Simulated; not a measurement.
# Te4Au2Cl2, revPBE: a self-consistent calculation at fixed positions

Program: an electronic-structure code (development build), plane waves with its own PAW datasets. The cell matches entry 1510090 of the Crystallography Open Database, at 0.998 times its volume per atom.

## Input

Lengths are in Å, energies in eV and positions fractional. Keys for the starting density, mixing and convergence are left out.

```yaml
crystal:
  lattice:
    - [4.016693, 0.0, 0.0]
    - [2.008346, -5.928619, 0.0]
    - [0.0, 0.0, -8.765783]
  atoms:
    - { symbol: Te, position: [0.61077, 0.77846, 0.94839] }
    - { symbol: Te, position: [0.38923, 0.22154, 0.44839] }
    - { symbol: Te, position: [0.38923, 0.22154, 0.05161] }
    - { symbol: Te, position: [0.61077, 0.77846, 0.55161] }
    - { symbol: Au, position: [0.08659, 0.82682, 0.75] }
    - { symbol: Au, position: [0.91341, 0.17318, 0.25] }
    - { symbol: Cl, position: [0.8391, 0.3218, 0.75] }
    - { symbol: Cl, position: [0.1609, 0.6782, 0.25] }
kpoints:
  mp_grid: { grid: [5, 3, 2], shift: [0.5, 0.5, 0.5] }
magnetization:
  spin_polarized: false
scf:
  occupations: { method: fermi_dirac, width: 0.0258 }
  lower_state_search: "off"
hamiltonian:
  pseudopotentials: { kind: paw }
  xc: revpbe
total_charge: 1
basis:
  ecutwfc: 420
```

## Result

- Free energy: -56439.6312 eV per cell, -7054.9539 eV per atom (its zero depends on the PAW datasets)
- Energy extrapolated to zero smearing: -56439.6273 eV per cell
- Valence electrons: 115
- k-points at the start of the run: 8
- Spin: not polarised

Electrons near each atom are the smooth valence density's integral over a sphere (radii in Å: Te 1.40, Au 1.40, Cl 1.28). The spheres may overlap, only waves up to 11 Å⁻¹ are summed, and the values aren't ionic charges.

| Atom | Electrons |
|---|---|
| Te 1 | 13.96 |
| Te 2 | 13.96 |
| Te 3 | 13.96 |
| Te 4 | 13.96 |
| Au 5 | 17.89 |
| Au 6 | 17.89 |
| Cl 7 | 6.10 |
| Cl 8 | 6.10 |

Long-wave Fourier components of the smooth valence density, as its integral over the cell times exp(-iG·r), in electrons:

| h k l | d, Å | Re | Im |
|---|---|---|---|
| 0 1 0 | 5.929 | 19.8 | 0.00 |
| 0 1 1 | 4.911 | -33.6 | 0.00 |
| 0 1 -1 | 4.911 | 33.6 | 0.00 |
| 0 0 2 | 4.383 | -2.01 | 0.00 |
| 1 1 0 | 3.804 | -5.41 | 0.00 |
| 1 0 0 | 3.804 | -5.41 | 0.00 |
| 0 1 2 | 3.524 | -2.48 | 0.00 |
| 0 1 -2 | 3.524 | -2.48 | 0.00 |
| 1 1 1 | 3.490 | 2.03 | 0.00 |
| 1 1 -1 | 3.490 | -2.03 | 0.00 |
| 1 0 1 | 3.490 | -2.03 | 0.00 |
| 1 0 -1 | 3.490 | 2.03 | 0.00 |
| 0 2 0 | 2.964 | -52.0 | 0.00 |
| 1 1 2 | 2.873 | -44.6 | 0.00 |

This state isn't known to be the ground state.
